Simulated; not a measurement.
# Se8Pd4, PBEsol with spin-orbit coupling: a self-consistent calculation at fixed positions

Program: an electronic-structure code (development build), plane waves with its own PAW datasets. The cell is a known structure type with other elements put in, then strained and with its atoms displaced. It was generated, and needn't be a real material.

## Input

Lengths are in Å, energies in eV and positions fractional. Keys for the starting density, mixing and convergence are left out.

```yaml
crystal:
  lattice:
    - [5.71051, 0.024661, -0.034112]
    - [0.025027, 5.874129, -0.019381]
    - [-0.04705, -0.026342, 7.834037]
  atoms:
    - { symbol: Se, position: [0.104342, 0.113428, 0.424424] }
    - { symbol: Se, position: [0.404462, 0.866954, 0.914132] }
    - { symbol: Se, position: [0.610432, 0.398134, 0.583732] }
    - { symbol: Se, position: [0.878036, 0.602847, 0.063775] }
    - { symbol: Se, position: [0.867478, 0.873683, 0.569416] }
    - { symbol: Se, position: [0.614463, 0.093431, 0.064702] }
    - { symbol: Se, position: [0.41628, 0.589668, 0.436737] }
    - { symbol: Se, position: [0.121284, 0.389711, 0.918743] }
    - { symbol: Pd, position: [0.017421, 0.013275, 0.998917] }
    - { symbol: Pd, position: [0.538938, 0.009675, 0.499146] }
    - { symbol: Pd, position: [0.498071, 0.486831, 0.994049] }
    - { symbol: Pd, position: [0.983744, 0.506422, 0.489182] }
kpoints:
  mp_grid: { grid: [3, 3, 3], shift: [0.5, 0.5, 0.0] }
magnetization:
  noncollinear: true
  spin_orbit: true
scf:
  occupations: { method: cold, width: 0.1991 }
hamiltonian:
  pseudopotentials: { kind: paw_fr }
  xc: pbesol
basis:
  ecutwfc: 420
```

## Result

- Free energy: -71028.6870 eV per cell, -5919.0573 eV per atom (its zero depends on the PAW datasets)
- Energy extrapolated to zero smearing: -71028.6905 eV per cell
- Valence electrons: 200
- k-points at the start of the run: 14
- Spin: spinor wavefunctions, with every site's spin moment under 0.01 μB

Electrons near each atom are the smooth valence density's integral over a sphere (radii in Å: Se 1.40, Pd 1.40). The spheres may overlap, only waves up to 11 Å⁻¹ are summed, and the values aren't ionic charges.

| Atom | Electrons |
|---|---|
| Se 1 | 15.11 |
| Se 2 | 15.35 |
| Se 3 | 15.77 |
| Se 4 | 15.28 |
| Se 5 | 15.63 |
| Se 6 | 15.33 |
| Se 7 | 15.59 |
| Se 8 | 15.40 |
| Pd 9 | 17.42 |
| Pd 10 | 17.65 |
| Pd 11 | 17.62 |
| Pd 12 | 17.49 |

Long-wave Fourier components of the smooth valence density, as the integral over the cell of the density times exp(-iG·r), in electrons:

| h k l | d, Å | Re | Im |
|---|---|---|---|
| 0 0 1 | 7.833 | -0.19 | 3.93 |
| 0 1 0 | 5.874 | -3.58 | -0.88 |
| 1 0 0 | 5.710 | -3.88 | 8.66 |
| 0 1 -1 | 4.714 | 3.16 | 0.80 |
| 0 1 1 | 4.685 | -0.56 | -2.88 |
| 1 0 -1 | 4.641 | -0.65 | -3.90 |
| 1 0 1 | 4.588 | 0.97 | -11.5 |
| 1 1 0 | 4.112 | -2.72 | 0.08 |
| 1 -1 0 | 4.077 | 6.19 | 4.09 |
| 0 0 2 | 3.917 | 114 | 5.48 |
| 1 1 -1 | 3.661 | 3.83 | -4.77 |
| 1 -1 -1 | 3.622 | 0.59 | 1.62 |
| 1 1 1 | 3.621 | 2.51 | -3.32 |
| 1 -1 1 | 3.611 | -1.90 | -0.13 |

This state isn't known to be the ground state.
